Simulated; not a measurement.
# Mo2Sc2O8, a composed functional: a self-consistent calculation at fixed positions

Program: an electronic-structure code (development build), plane waves with its own PAW datasets. The cell is a known structure type with other elements put in, at an estimated volume. It was generated, and needn't be a real material.

## Input

Lengths are in Å, energies in eV and positions fractional. Keys for the starting density, mixing and convergence are left out.

```yaml
crystal:
  lattice:
    - [-3.415576, 3.415576, 3.088886]
    - [3.415576, -3.415576, 3.088886]
    - [3.415576, 3.415576, -3.088886]
  atoms:
    - { symbol: Mo, position: [0.625, 0.375, 0.25] }
    - { symbol: Mo, position: [0.375, 0.625, 0.75] }
    - { symbol: Sc, position: [0.125, 0.875, 0.25] }
    - { symbol: Sc, position: [0.875, 0.125, 0.75] }
    - { symbol: O, position: [0.8038, 0.7467, 0.4429] }
    - { symbol: O, position: [0.7467, 0.8038, 0.9429] }
    - { symbol: O, position: [0.8038, 0.3609, 0.0571] }
    - { symbol: O, position: [0.3609, 0.8038, 0.5571] }
    - { symbol: O, position: [0.1962, 0.6391, 0.9429] }
    - { symbol: O, position: [0.2533, 0.1962, 0.0571] }
    - { symbol: O, position: [0.1962, 0.2533, 0.5571] }
    - { symbol: O, position: [0.6391, 0.1962, 0.4429] }
kpoints:
  mp_grid: { grid: [4, 4, 4], shift: [0.0, 0.0, 0.0] }
magnetization:
  spin_polarized: false
scf:
  occupations: { method: fermi_dirac, width: 0.1045 }
  lower_state_search: "off"
hamiltonian:
  pseudopotentials: { kind: paw }
  xc: { exchange: { rpbe: 0.41, rpw86: 0.59 }, correlation: lyp }
basis:
  ecutwfc: 420
```

## Result

- Free energy: -18849.1743 eV per cell, -1570.7645 eV per atom (its zero depends on the PAW datasets)
- Energy extrapolated to zero smearing: -18849.0190 eV per cell
- Valence electrons: 98
- k-points at the start of the run: 13
- Spin: not polarised

Electrons near each atom are the smooth valence density's integral over a sphere (radii in Å: Mo 1.40, Sc 1.40, O 0.95). The spheres may overlap, only waves up to 11 Å⁻¹ are summed, and the values aren't ionic charges.

| Atom | Electrons |
|---|---|
| Mo 1 | 15.18 |
| Mo 2 | 15.18 |
| Sc 3 | 9.75 |
| Sc 4 | 9.75 |
| O 5 | 5.89 |
| O 6 | 5.89 |
| O 7 | 5.89 |
| O 8 | 5.89 |
| O 9 | 5.89 |
| O 10 | 5.89 |
| O 11 | 5.89 |
| O 12 | 5.89 |

Long-wave Fourier components of the smooth valence density, as its integral over the cell times exp(-iG·r), in electrons:

| h k l | d, Å | Re | Im |
|---|---|---|---|
| 0 1 0 | 4.582 | -2.89 | 0.00 |
| 0 1 -1 | 4.582 | 2.89 | 0.00 |
| 1 0 0 | 4.582 | -2.89 | 0.00 |
| 1 0 -1 | 4.582 | -2.89 | 0.00 |
| 1 -1 -1 | 3.416 | 35.5 | 0.00 |
| 1 -1 1 | 3.416 | -35.5 | 0.00 |
| 1 -2 0 | 2.738 | 11.5 | 0.00 |
| 1 -2 1 | 2.738 | 11.5 | 0.00 |
| 0 1 1 | 2.738 | -11.5 | 0.00 |
| 0 1 -2 | 2.738 | 11.5 | 0.00 |
| 1 0 1 | 2.738 | 11.5 | 0.00 |
| 1 0 -2 | 2.738 | 11.5 | 0.00 |
| 2 -1 0 | 2.738 | 11.5 | 0.00 |
| 2 -1 -1 | 2.738 | -11.5 | 0.00 |

This state isn't known to be the ground state.
